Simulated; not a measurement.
# EuMg2Bi2, PBE: a self-consistent calculation at fixed positions

Program: an electronic-structure code (development build), plane waves with its own PAW datasets. The cell is a crystal's, with a point defect. It was generated, and needn't be a real material.

## Input

Lengths are in Å, energies in eV and positions fractional. Keys for the starting density, mixing and convergence are left out.

```yaml
crystal:
  lattice:
    - [4.86844, -0.039125, 0.061608]
    - [-2.468103, 4.10681, -0.058199]
    - [0.101181, -0.051952, 7.856505]
  atoms:
    - { symbol: Eu, position: [0.009944, 0.963503, 0.996778] }
    - { symbol: Mg, position: [0.668832, 0.352681, 0.269966] }
    - { symbol: Bi, position: [0.305861, 0.617666, 0.70907] }
    - { symbol: Bi, position: [0.688741, 0.36236, 0.628443] }
    - { symbol: Mg, position: [0.328771, 0.690454, 0.363026] }
kpoints:
  mp_grid: { grid: [4, 5, 3], shift: [0.0, 0.5, 0.0] }
magnetization:
  spin_polarized: false
scf:
  occupations: { method: fermi_dirac }
  lower_state_search: "off"
hamiltonian:
  pseudopotentials: { kind: paw }
  xc: pbe
basis:
  ecutwfc: 420
```

## Result

- Free energy: -37398.7605 eV per cell, -7479.7521 eV per atom (its zero depends on the PAW datasets)
- Energy extrapolated to zero smearing: -37398.2769 eV per cell
- Valence electrons: 67
- k-points at the start of the run: 31
- Spin: not polarised

Electrons near each atom are the smooth valence density's integral over a sphere (radii in Å: Eu 1.40, Mg 1.40, Bi 1.40). The spheres may overlap, only waves up to 11 Å⁻¹ are summed, and the values aren't ionic charges.

| Atom | Electrons |
|---|---|
| Eu 1 | 14.66 |
| Mg 2 | 8.99 |
| Bi 3 | 13.12 |
| Bi 4 | 13.05 |
| Mg 5 | 8.94 |

Long-wave Fourier components of the smooth valence density, as its integral over the cell times exp(-iG·r), in electrons:

| h k l | d, Å | Re | Im |
|---|---|---|---|
| 0 0 1 | 7.854 | -4.68 | 6.68 |
| 1 -1 0 | 4.211 | -5.69 | -4.34 |
| 1 0 0 | 4.152 | -3.19 | -0.97 |
| 0 1 0 | 4.087 | -10.4 | 2.89 |
| 0 0 2 | 3.927 | -6.36 | -4.77 |
| 1 -1 1 | 3.757 | 13.6 | -2.28 |
| 1 0 1 | 3.694 | 21.3 | -0.08 |
| 1 -1 -1 | 3.668 | 23.2 | -2.94 |
| 1 0 -1 | 3.648 | 13.4 | -1.91 |
| 0 1 -1 | 3.645 | 21.0 | 6.33 |
| 0 1 1 | 3.606 | 17.4 | -2.28 |
| 1 -1 2 | 2.914 | 8.23 | -2.98 |
| 1 0 2 | 2.875 | 23.4 | 0.78 |
| 0 1 -2 | 2.850 | 26.6 | -2.06 |

This state isn't known to be the ground state.
